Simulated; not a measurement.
# ZrTmAu2, r2SCAN: a self-consistent calculation at fixed positions

Program: an electronic-structure code (development build), plane waves with its own PAW datasets. The cell is a known structure type with other elements put in, then strained and with its atoms displaced. It was generated, and needn't be a real material.

## Input

Lengths are in Å, energies in eV and positions fractional. Keys for the starting density, mixing and convergence are left out.

```yaml
crystal:
  lattice:
    - [-0.020861, 3.348643, 3.342935]
    - [3.309019, -0.05036, 3.372434]
    - [3.262905, 3.332028, -0.004246]
  atoms:
    - { symbol: Zr, position: [0.003451, 0.00572, 0.002523] }
    - { symbol: Tm, position: [0.475743, 0.509338, 0.505815] }
    - { symbol: Au, position: [0.26288, 0.246532, 0.249675] }
    - { symbol: Au, position: [0.733304, 0.733229, 0.757943] }
kpoints:
  mp_grid: { grid: [5, 5, 5], shift: [0.0, 0.5, 0.5] }
magnetization:
  spin_polarized: false
scf:
  occupations: { method: fermi_dirac }
  lower_state_search: standard
hamiltonian:
  pseudopotentials: { kind: paw }
  xc: r2scan
basis:
  ecutwfc: 500
```

## Result

- Free energy: -43446.0131 eV per cell, -10861.5033 eV per atom (its zero depends on the PAW datasets)
- Energy extrapolated to zero smearing: -43445.8327 eV per cell
- Valence electrons: 73
- k-points at the start of the run: 63
- Spin: not polarised

Electrons near each atom are the smooth valence density's integral over a sphere (radii in Å: Zr 1.40, Tm 1.40, Au 1.40). The spheres may overlap, only waves up to 11 Å⁻¹ are summed, and the values aren't ionic charges.

| Atom | Electrons |
|---|---|
| Zr 1 | 10.03 |
| Tm 2 | 21.14 |
| Au 3 | 18.12 |
| Au 4 | 18.13 |

Long-wave Fourier components of the smooth valence density, as its integral over the cell times exp(-iG·r), in electrons:

| h k l | d, Å | Re | Im |
|---|---|---|---|
| 0 1 0 | 3.905 | -11.5 | 0.70 |
| 1 0 0 | 3.860 | -12.8 | -2.92 |
| 0 0 1 | 3.833 | -9.62 | 0.52 |
| 1 1 1 | 3.828 | -7.31 | -1.43 |
| 1 0 1 | 3.365 | -2.36 | 2.01 |
| 1 1 0 | 3.360 | -2.08 | -0.75 |
| 0 1 1 | 3.296 | -2.32 | -2.95 |
| 0 1 -1 | 2.389 | 36.0 | 1.21 |
| 1 -1 0 | 2.378 | 35.6 | 1.96 |
| 2 1 1 | 2.366 | 35.0 | 3.52 |
| 1 2 1 | 2.361 | 35.3 | 1.57 |
| 1 0 -1 | 2.344 | 35.0 | 3.12 |
| 1 1 2 | 2.331 | 35.1 | 0.40 |
| 1 -1 1 | 2.043 | -8.82 | -2.04 |

This state isn't known to be the ground state.
